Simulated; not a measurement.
# AsICa2La2Au2Ge2, r2SCAN: a self-consistent calculation at fixed positions

Program: an electronic-structure code (development build), plane waves with its own PAW datasets. The cell is a stack of two films. It was generated, and needn't be a real material.

## Input

Lengths are in Å, energies in eV and positions fractional. Keys for the starting density, mixing and convergence are left out.

```yaml
crystal:
  lattice:
    - [10.393264, 0.056031, -0.072598]
    - [-0.023932, -4.472692, 0.139218]
    - [-0.042928, -0.192752, 6.214962]
  atoms:
    - { symbol: As, position: [0.233363, 0.502809, 0.209744] }
    - { symbol: I, position: [0.739591, 0.487426, 0.231509] }
    - { symbol: Ca, position: [0.456913, 0.48512, 0.15884] }
    - { symbol: Ca, position: [0.003708, 0.47384, 0.256235] }
    - { symbol: La, position: [0.399436, 0.972082, 0.5518] }
    - { symbol: La, position: [0.899458, 0.976748, 0.559995] }
    - { symbol: Au, position: [0.640757, 0.478487, 0.70375] }
    - { symbol: Au, position: [0.144463, 0.976002, 0.888447] }
    - { symbol: Ge, position: [0.180879, 0.499299, 0.702989] }
    - { symbol: Ge, position: [0.661215, 0.959403, 0.884206] }
kpoints:
  mp_grid: { grid: [2, 4, 3], shift: [0.5, 0.0, 0.0] }
magnetization:
  spin_polarized: false
scf:
  occupations: { method: fermi_dirac, width: 0.0548 }
  lower_state_search: "off"
hamiltonian:
  pseudopotentials: { kind: paw }
  xc: r2scan
basis:
  ecutwfc: 500
```

## Result

- Free energy: -63499.1482 eV per cell, -6349.9148 eV per atom (its zero depends on the PAW datasets)
- Energy extrapolated to zero smearing: -63499.1171 eV per cell
- Valence electrons: 140
- k-points at the start of the run: 12
- Spin: not polarised

Electrons near each atom are the smooth valence density's integral over a sphere (radii in Å: As 1.40, I 1.40, Ca 1.40, La 1.40, Au 1.40, Ge 1.40). The spheres may overlap, only waves up to 11 Å⁻¹ are summed, and the values aren't ionic charges.

| Atom | Electrons |
|---|---|
| As 1 | 14.29 |
| I 2 | 15.21 |
| Ca 3 | 8.68 |
| Ca 4 | 8.76 |
| La 5 | 8.11 |
| La 6 | 8.19 |
| Au 7 | 17.93 |
| Au 8 | 17.87 |
| Ge 9 | 12.84 |
| Ge 10 | 12.93 |

Long-wave Fourier components of the smooth valence density, as its integral over the cell times exp(-iG·r), in electrons:

| h k l | d, Å | Re | Im |
|---|---|---|---|
| 1 0 0 | 10.392 | -0.96 | -2.05 |
| 0 0 1 | 6.205 | 7.62 | 10.1 |
| 1 0 -1 | 5.360 | 1.10 | -0.53 |
| 1 0 1 | 5.297 | -0.91 | -9.47 |
| 2 0 0 | 5.196 | -27.9 | -38.2 |
| 0 1 0 | 4.466 | -27.6 | 2.51 |
| 1 -1 0 | 4.118 | 5.04 | -1.96 |
| 1 1 0 | 4.088 | 8.82 | -0.98 |
| 2 0 -1 | 4.010 | -40.2 | -18.9 |
| 2 0 1 | 3.958 | 24.0 | -22.8 |
| 0 1 1 | 3.736 | 3.75 | 33.2 |
| 1 -1 -1 | 3.535 | 1.58 | -6.27 |
| 0 1 -1 | 3.523 | 12.2 | -27.6 |
| 1 1 1 | 3.498 | 4.53 | 8.12 |

This state isn't known to be the ground state.
